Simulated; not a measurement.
# Se6Al4, a composed functional: a self-consistent calculation at fixed positions

Program: an electronic-structure code (development build), plane waves with its own PAW datasets. The cell is strained, with displaced atoms. It was generated, and needn't be a real material.

## Input

Lengths are in Å, energies in eV and positions fractional. Keys for the starting density, mixing and convergence are left out.

```yaml
crystal:
  lattice:
    - [-0.031857, 6.817694, -0.016787]
    - [5.830554, -3.436491, 0.038459]
    - [3.732324, -0.002263, -6.262543]
  atoms:
    - { symbol: Se, position: [0.745306, 0.348131, 0.009282] }
    - { symbol: Se, position: [0.599547, 0.355718, 0.500838] }
    - { symbol: Se, position: [0.12304, 0.052624, 0.004712] }
    - { symbol: Se, position: [0.848131, 0.970997, 0.48995] }
    - { symbol: Se, position: [0.40652, 0.658383, 0.037833] }
    - { symbol: Se, position: [0.225756, 0.671543, 0.449941] }
    - { symbol: Al, position: [0.430579, 0.058727, 0.903196] }
    - { symbol: Al, position: [0.621051, 0.132282, 0.380528] }
    - { symbol: Al, position: [0.118108, 0.42622, 0.861272] }
    - { symbol: Al, position: [0.335846, 0.379907, 0.373031] }
kpoints:
  mp_grid: { grid: [3, 4, 3], shift: [0.0, 0.0, 0.5] }
magnetization:
  spin_polarized: false
scf:
  occupations: { method: fermi_dirac }
  lower_state_search: "off"
hamiltonian:
  pseudopotentials: { kind: paw }
  xc: { exchange: b88, correlation: lyp }
basis:
  ecutwfc: 420
```

## Result

- Free energy: -35048.9750 eV per cell, -3504.8975 eV per atom (its zero depends on the PAW datasets)
- Energy extrapolated to zero smearing: -35048.9742 eV per cell
- Valence electrons: 108
- k-points at the start of the run: 19
- Spin: not polarised

Electrons near each atom are the smooth valence density's integral over a sphere (radii in Å: Se 1.40, Al 1.40). The spheres may overlap, only waves up to 11 Å⁻¹ are summed, and the values aren't ionic charges.

| Atom | Electrons |
|---|---|
| Se 1 | 15.22 |
| Se 2 | 15.47 |
| Se 3 | 15.25 |
| Se 4 | 15.05 |
| Se 5 | 15.30 |
| Se 6 | 15.00 |
| Al 7 | 2.36 |
| Al 8 | 2.63 |
| Al 9 | 2.11 |
| Al 10 | 2.53 |

Long-wave Fourier components of the smooth valence density, as its integral over the cell times exp(-iG·r), in electrons:

| h k l | d, Å | Re | Im |
|---|---|---|---|
| 0 0 1 | 6.282 | 0.35 | -10.1 |
| 1 -1 0 | 5.665 | -3.01 | 0.95 |
| 1 0 0 | 5.609 | -5.43 | 0.16 |
| 0 1 1 | 5.511 | 4.47 | -4.33 |
| 0 1 0 | 5.010 | -3.67 | -3.70 |
| 1 -1 -1 | 4.962 | -2.25 | -4.23 |
| 1 0 1 | 4.952 | -3.45 | -8.11 |
| 1 -1 1 | 3.716 | 6.50 | 1.76 |
| 1 0 -1 | 3.689 | 3.84 | -11.1 |
| 0 1 2 | 3.611 | -2.73 | -2.27 |
| 2 -1 0 | 3.409 | 25.9 | 3.21 |
| 1 -2 -1 | 3.382 | 4.31 | -27.5 |
| 1 1 1 | 3.355 | 1.33 | -50.3 |
| 0 1 -1 | 3.204 | -5.33 | -8.40 |

This state isn't known to be the ground state.
